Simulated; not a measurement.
# K2RhF6, a composed functional: a self-consistent calculation at fixed positions

Program: an electronic-structure code (development build), plane waves with its own PAW datasets. The cell is a known structure type with other elements put in, at an estimated volume. It was generated, and needn't be a real material.

## Input

Lengths are in Å, energies in eV and positions fractional. Keys for the starting density, mixing and convergence are left out.

```yaml
crystal:
  lattice:
    - [0.0, 4.140302, 4.140302]
    - [4.140302, 0.0, 4.140302]
    - [4.140302, 4.140302, 0.0]
  atoms:
    - { symbol: K, position: [0.25, 0.25, 0.25] }
    - { symbol: K, position: [0.75, 0.75, 0.75] }
    - { symbol: Rh, position: [0.0, 0.0, 0.0] }
    - { symbol: F, position: [0.76074, 0.23926, 0.23926] }
    - { symbol: F, position: [0.23926, 0.76074, 0.23926] }
    - { symbol: F, position: [0.23926, 0.76074, 0.76074] }
    - { symbol: F, position: [0.76074, 0.23926, 0.76074] }
    - { symbol: F, position: [0.23926, 0.23926, 0.76074] }
    - { symbol: F, position: [0.76074, 0.76074, 0.23926] }
kpoints:
  mp_grid: { grid: [2, 2, 2], shift: [0, 0, 0] }
magnetization:
  spin_polarized: false
scf:
  occupations: { method: gaussian, width: 0.0376 }
hamiltonian:
  pseudopotentials: { kind: paw }
  xc:
    exchange: pbe
    correlation: pbe
    exx: { coeff: 0.351, omega: 0.29 }
basis:
  ecutwfc: 420
```

## Result

The hybrid ran on the mesh above. Its free energy and density were then corrected to a 4×4×4 mesh, by adding the change that a PBE run showed between the two meshes.

- Free energy: -14333.7865 eV per cell, -1592.6429 eV per atom (its zero depends on the PAW datasets)
- Valence electrons: 77
- k-points at the start of the run: 3
- Spin: not polarised

Electrons near each atom are the smooth valence density's integral over a sphere (radii in Å: K 1.40, Rh 1.40, F 0.96). The spheres may overlap, only waves up to 11 Å⁻¹ are summed, and the values aren't ionic charges.

| Atom | Electrons |
|---|---|
| K 1 | 7.81 |
| K 2 | 7.81 |
| Rh 3 | 16.47 |
| F 4 | 6.70 |
| F 5 | 6.70 |
| F 6 | 6.70 |
| F 7 | 6.70 |
| F 8 | 6.70 |
| F 9 | 6.70 |

Long-wave Fourier components of the smooth valence density, as the integral over the cell of the density times exp(-iG·r), in electrons:

| h k l | d, Å | Re | Im |
|---|---|---|---|
| 0 0 1 | 4.781 | 16.1 | 0.00 |
| 0 1 0 | 4.781 | 16.1 | 0.00 |
| 1 0 0 | 4.781 | 16.1 | 0.00 |
| 1 1 1 | 4.781 | 16.1 | 0.00 |
| 0 1 1 | 4.140 | 12.6 | 0.00 |
| 1 0 1 | 4.140 | 12.6 | 0.00 |
| 1 1 0 | 4.140 | 12.6 | 0.00 |
| 1 2 1 | 2.928 | 9.41 | 0.00 |
| 2 1 1 | 2.928 | 9.41 | 0.00 |
| 0 1 -1 | 2.928 | 9.41 | 0.00 |
| 1 0 -1 | 2.928 | 9.41 | 0.00 |
| 1 1 2 | 2.928 | 9.41 | 0.00 |
| 1 -1 0 | 2.928 | 9.41 | 0.00 |
| 0 1 2 | 2.497 | 8.13 | 0.00 |

This state isn't known to be the ground state.
